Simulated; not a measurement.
# Ba2Hg2Ge2Se8, a composed functional: a self-consistent calculation at fixed positions

Program: an electronic-structure code (development build), plane waves with its own PAW datasets. The cell is strained, with displaced atoms. It was generated, and needn't be a real material.

## Input

Lengths are in Å, energies in eV and positions fractional. Keys for the starting density, mixing and convergence are left out.

```yaml
crystal:
  lattice:
    - [-11.084397, -0.019707, -0.130735]
    - [0.029165, -5.435752, 3.373212]
    - [0.048483, 5.368721, 3.262578]
  atoms:
    - { symbol: Ba, position: [0.018766, 0.030156, 0.99396] }
    - { symbol: Ba, position: [0.481874, 0.963863, 0.015382] }
    - { symbol: Hg, position: [0.73381, 0.610893, 0.240961] }
    - { symbol: Hg, position: [0.250696, 0.263208, 0.599138] }
    - { symbol: Ge, position: [0.742953, 0.238313, 0.69671] }
    - { symbol: Ge, position: [0.241719, 0.664385, 0.219563] }
    - { symbol: Se, position: [0.4154, 0.8873, 0.423373] }
    - { symbol: Se, position: [0.593311, 0.464065, 0.926827] }
    - { symbol: Se, position: [0.077566, 0.910981, 0.443859] }
    - { symbol: Se, position: [0.944371, 0.481029, 0.937738] }
    - { symbol: Se, position: [0.737499, 0.906975, 0.714104] }
    - { symbol: Se, position: [0.221114, 0.697395, 0.859036] }
    - { symbol: Se, position: [0.733006, 0.195333, 0.311451] }
    - { symbol: Se, position: [0.234254, 0.310462, 0.1669] }
kpoints:
  mp_grid: { grid: [2, 3, 3], shift: [0.5, 0.0, 0.0] }
magnetization:
  spin_polarized: false
scf:
  occupations: { method: methfessel_paxton, width: 0.1591 }
  lower_state_search: "off"
hamiltonian:
  pseudopotentials: { kind: paw }
  xc: { exchange: { rpw86: 0.53, rpbe: 0.47 }, correlation: pbe }
basis:
  ecutwfc: 420
```

## Result

- Free energy: -92248.1786 eV per cell, -6589.1556 eV per atom (its zero depends on the PAW datasets)
- Energy extrapolated to zero smearing: -92248.1786 eV per cell
- Valence electrons: 216
- k-points at the start of the run: 9
- Spin: not polarised

Electrons near each atom are the smooth valence density's integral over a sphere (radii in Å: Ba 1.40, Hg 1.40, Ge 1.40, Se 1.40). The spheres may overlap, only waves up to 11 Å⁻¹ are summed, and the values aren't ionic charges.

| Atom | Electrons |
|---|---|
| Ba 1 | 7.42 |
| Ba 2 | 7.38 |
| Hg 3 | 18.65 |
| Hg 4 | 18.53 |
| Ge 5 | 13.32 |
| Ge 6 | 13.36 |
| Se 7 | 15.07 |
| Se 8 | 15.30 |
| Se 9 | 15.02 |
| Se 10 | 14.92 |
| Se 11 | 15.19 |
| Se 12 | 15.16 |
| Se 13 | 15.07 |
| Se 14 | 15.33 |

Long-wave Fourier components of the smooth valence density, as its integral over the cell times exp(-iG·r), in electrons:

| h k l | d, Å | Re | Im |
|---|---|---|---|
| 1 0 0 | 11.082 | 1.59 | -3.14 |
| 0 1 0 | 5.705 | -4.65 | -0.95 |
| 0 0 1 | 5.602 | 6.70 | -8.40 |
| 2 0 0 | 5.541 | -68.3 | -21.9 |
| 0 1 -1 | 5.401 | -53.5 | -0.02 |
| 1 -1 0 | 5.110 | -12.7 | -2.21 |
| 1 0 -1 | 5.044 | 13.5 | 2.93 |
| 1 1 0 | 5.035 | 8.33 | -4.21 |
| 1 0 1 | 4.956 | -5.14 | 10.2 |
| 1 1 -1 | 4.863 | 17.8 | -4.36 |
| 1 -1 1 | 4.848 | -17.2 | -3.33 |
| 2 -1 0 | 4.011 | 18.6 | -12.6 |
| 2 0 -1 | 3.983 | 16.8 | -13.3 |
| 2 1 0 | 3.939 | 15.8 | 23.2 |

This state isn't known to be the ground state.
